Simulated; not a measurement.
# Au2F12Ca, a composed functional: a self-consistent calculation at fixed positions

Program: an electronic-structure code (development build), plane waves with its own PAW datasets. The cell is strained, with displaced atoms. It was generated, and needn't be a real material.

## Input

Lengths are in Å, energies in eV and positions fractional. Keys for the starting density, mixing and convergence are left out.

```yaml
crystal:
  lattice:
    - [5.004335, -0.020074, 0.04027]
    - [-0.020074, 5.114851, -0.011255]
    - [0.067622, -0.0189, 8.437104]
  atoms:
    - { symbol: Au, position: [0.98819, 0.471212, 0.271508] }
    - { symbol: Au, position: [0.508238, 0.986049, 0.710668] }
    - { symbol: F, position: [0.256099, 0.763594, 0.267718] }
    - { symbol: F, position: [0.76519, 0.737633, 0.722197] }
    - { symbol: F, position: [0.731885, 0.221708, 0.272671] }
    - { symbol: F, position: [0.215278, 0.27106, 0.701082] }
    - { symbol: F, position: [0.001485, 0.524924, 0.06162] }
    - { symbol: F, position: [0.528849, 0.03629, 0.948296] }
    - { symbol: F, position: [0.023091, 0.508609, 0.486239] }
    - { symbol: F, position: [0.486912, 0.022567, 0.510481] }
    - { symbol: Ca, position: [0.000295, 0.997617, 0.000276] }
    - { symbol: F, position: [0.254332, 0.251562, 0.27131] }
    - { symbol: F, position: [0.255791, 0.747004, 0.734286] }
    - { symbol: F, position: [0.737846, 0.763012, 0.27752] }
    - { symbol: F, position: [0.759626, 0.268287, 0.716159] }
kpoints:
  mp_grid: { grid: [4, 4, 2], shift: [0.0, 0.0, 0.5] }
magnetization:
  spin_polarized: false
scf:
  occupations: { method: fermi_dirac }
  lower_state_search: "off"
hamiltonian:
  pseudopotentials: { kind: paw }
  xc:
    exchange: { pbe: { weight: 1.0, kappa: 0.766, mu: 0.1839 } }
    correlation: pbe
basis:
  ecutwfc: 420
```

## Result

- Free energy: -37631.5022 eV per cell, -2508.7668 eV per atom (its zero depends on the PAW datasets)
- Energy extrapolated to zero smearing: -37631.5020 eV per cell
- Valence electrons: 132
- k-points at the start of the run: 16
- Spin: not polarised

Electrons near each atom are the smooth valence density's integral over a sphere (radii in Å: Au 1.40, F 0.96, Ca 1.40). The spheres may overlap, only waves up to 11 Å⁻¹ are summed, and the values aren't ionic charges.

| Atom | Electrons |
|---|---|
| Au 1 | 19.60 |
| Au 2 | 19.49 |
| F 3 | 6.63 |
| F 4 | 6.72 |
| F 5 | 6.75 |
| F 6 | 6.58 |
| F 7 | 6.82 |
| F 8 | 6.69 |
| F 9 | 6.70 |
| F 10 | 6.83 |
| Ca 11 | 8.17 |
| F 12 | 6.81 |
| F 13 | 6.80 |
| F 14 | 6.66 |
| F 15 | 6.68 |

Long-wave Fourier components of the smooth valence density, as its integral over the cell times exp(-iG·r), in electrons:

| h k l | d, Å | Re | Im |
|---|---|---|---|
| 0 0 1 | 8.436 | -7.94 | -1.26 |
| 0 1 0 | 5.115 | 7.46 | -2.17 |
| 1 0 0 | 5.004 | 7.95 | 1.61 |
| 0 1 -1 | 4.382 | 8.74 | -27.4 |
| 0 1 1 | 4.365 | 2.73 | 30.7 |
| 1 0 1 | 4.334 | 7.70 | -28.0 |
| 1 0 -1 | 4.274 | 8.42 | 31.3 |
| 0 0 2 | 4.218 | -44.0 | -5.89 |
| 1 -1 0 | 3.591 | -43.0 | 3.09 |
| 1 1 0 | 3.563 | -41.9 | 0.89 |
| 1 -1 1 | 3.321 | 9.40 | -1.30 |
| 1 1 1 | 3.292 | 12.4 | 3.16 |
| 1 -1 -1 | 3.287 | 10.3 | -1.72 |
| 1 1 -1 | 3.272 | 13.0 | 1.54 |

This state isn't known to be the ground state.
